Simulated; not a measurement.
# ClIr, r2SCAN with spin-orbit coupling: a self-consistent calculation at fixed positions

Program: an electronic-structure code (development build), plane waves with its own PAW datasets. The cell is a known structure type with other elements put in, then strained and with its atoms displaced. It was generated, and needn't be a real material.

## Input

Lengths are in Å, energies in eV and positions fractional. Keys for the starting density, mixing and convergence are left out.

```yaml
crystal:
  lattice:
    - [0.000537, 2.627631, 2.627366]
    - [2.62701, 0.000132, 2.627771]
    - [2.626676, 2.627702, 0.000466]
  atoms:
    - { symbol: Cl, position: [0.025208, 0.948601, 0.042513] }
    - { symbol: Ir, position: [0.528759, 0.491689, 0.484338], spin: 1, spin_axis: [0.00014, 0.70714, 0.70707] }
kpoints:
  mp_grid: { grid: [6, 6, 6], shift: [0.0, 0.0, 0.0] }
magnetization:
  noncollinear: true
  spin_orbit: true
scf:
  occupations: { method: fermi_dirac, width: 0.0281 }
hamiltonian:
  pseudopotentials: { kind: paw_fr }
  xc: r2scan
basis:
  ecutwfc: 500
```

## Result

- Free energy: -13004.4462 eV per cell, -6502.2231 eV per atom (its zero depends on the PAW datasets)
- Energy extrapolated to zero smearing: -13004.4445 eV per cell
- Valence electrons: 24
- k-points at the start of the run: 216
- Spin: spinor wavefunctions
- Total spin moment of the cell: about (0.0, 0.4, 0.4) μB

Electrons near each atom are the smooth valence density's integral over a sphere (radii in Å: Cl 1.28, Ir 1.40). The spheres may overlap, only waves up to 11 Å⁻¹ are summed, and the values aren't ionic charges. The spin moments are the program's own, under a smooth weight round each atom that overlaps its neighbours', so an atom can show some of a neighbour's spin and they needn't add up to the total.

| Atom | Electrons | Spin moment (x, y, z), μB |
|---|---|---|
| Cl 1 | 6.31 | 0.00, 0.04, 0.04 |
| Ir 2 | 15.70 | 0.00, 0.27, 0.27 |

Long-wave Fourier components of the smooth valence density, as its integral over the cell times exp(-iG·r), in electrons:

| h k l | d, Å | Re | Im |
|---|---|---|---|
| 1 1 1 | 3.034 | -6.67 | -0.05 |
| 0 1 0 | 3.034 | -6.82 | 0.59 |
| 0 0 1 | 3.033 | -6.71 | -1.93 |
| 1 0 0 | 3.033 | -6.53 | 1.27 |
| 1 0 1 | 2.628 | 11.1 | -1.82 |
| 1 1 0 | 2.627 | 11.3 | -0.68 |
| 0 1 1 | 2.627 | 11.3 | 1.46 |
| 2 1 1 | 1.858 | 5.93 | -1.32 |
| 0 1 -1 | 1.858 | 5.88 | 0.32 |
| 1 2 1 | 1.858 | 6.04 | 0.33 |
| 1 1 2 | 1.858 | 5.98 | -0.01 |
| 1 -1 0 | 1.858 | 5.81 | -1.63 |
| 1 0 -1 | 1.857 | 5.85 | -1.29 |
| 2 1 2 | 1.585 | -3.05 | 0.22 |

This state isn't known to be the ground state.
